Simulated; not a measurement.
# Bi4U2, PBE: a self-consistent calculation at fixed positions

Program: an electronic-structure code (development build), plane waves with its own PAW datasets. The cell matches entry 9008334 of the Crystallography Open Database, at 1.013 times its volume per atom.

## Input

Lengths are in Å, energies in eV and positions fractional. Keys for the starting density, mixing and convergence are left out.

```yaml
crystal:
  lattice:
    - [4.464337, 0.0, 0.0]
    - [0.0, 4.464337, 0.0]
    - [0.0, 0.0, 8.946752]
  atoms:
    - { symbol: Bi, position: [0.0, 0.0, 0.0] }
    - { symbol: Bi, position: [0.5, 0.5, 0.0] }
    - { symbol: Bi, position: [0.5, 0.0, 0.643] }
    - { symbol: Bi, position: [0.0, 0.5, 0.357] }
    - { symbol: U, position: [0.5, 0.0, 0.28] }
    - { symbol: U, position: [0.0, 0.5, 0.72] }
kpoints:
  mp_grid: { grid: [4, 4, 2], shift: [0.0, 0.0, 0.0] }
magnetization:
  spin_polarized: false
scf:
  occupations: { method: fermi_dirac }
  lower_state_search: "off"
hamiltonian:
  pseudopotentials: { kind: paw }
  xc: pbe
basis:
  ecutwfc: 420
```

## Result

- Free energy: -77766.8015 eV per cell, -12961.1336 eV per atom (its zero depends on the PAW datasets)
- Energy extrapolated to zero smearing: -77766.4390 eV per cell
- Valence electrons: 88
- k-points at the start of the run: 12
- Spin: not polarised

Electrons near each atom are the smooth valence density's integral over a sphere (radii in Å: Bi 1.40, U 1.40). The spheres may overlap, only waves up to 11 Å⁻¹ are summed, and the values aren't ionic charges.

| Atom | Electrons |
|---|---|
| Bi 1 | 12.94 |
| Bi 2 | 12.94 |
| Bi 3 | 13.00 |
| Bi 4 | 13.00 |
| U 5 | 10.83 |
| U 6 | 10.83 |

Long-wave Fourier components of the smooth valence density, as the integral over the cell of the density times exp(-iG·r), in electrons:

| h k l | d, Å | Re | Im |
|---|---|---|---|
| 0 0 1 | 8.947 | 5.71 | 0.00 |
| 0 0 2 | 4.473 | 0.46 | 0.00 |
| 0 1 1 | 3.995 | 0.00 | 0.41 |
| 0 1 -1 | 3.995 | 0.00 | -0.41 |
| 1 0 1 | 3.995 | 0.00 | -0.41 |
| 1 0 -1 | 3.995 | 0.00 | 0.41 |
| 0 1 2 | 3.160 | 0.00 | -12.0 |
| 0 1 -2 | 3.160 | 0.00 | 12.0 |
| 1 0 2 | 3.160 | 0.00 | 12.0 |
| 1 0 -2 | 3.160 | 0.00 | -12.0 |
| 1 1 0 | 3.157 | -11.7 | 0.00 |
| 1 -1 0 | 3.157 | -11.7 | 0.00 |
| 0 0 3 | 2.982 | 35.5 | 0.00 |
| 1 1 1 | 2.977 | 27.4 | 0.00 |

This state isn't known to be the ground state.
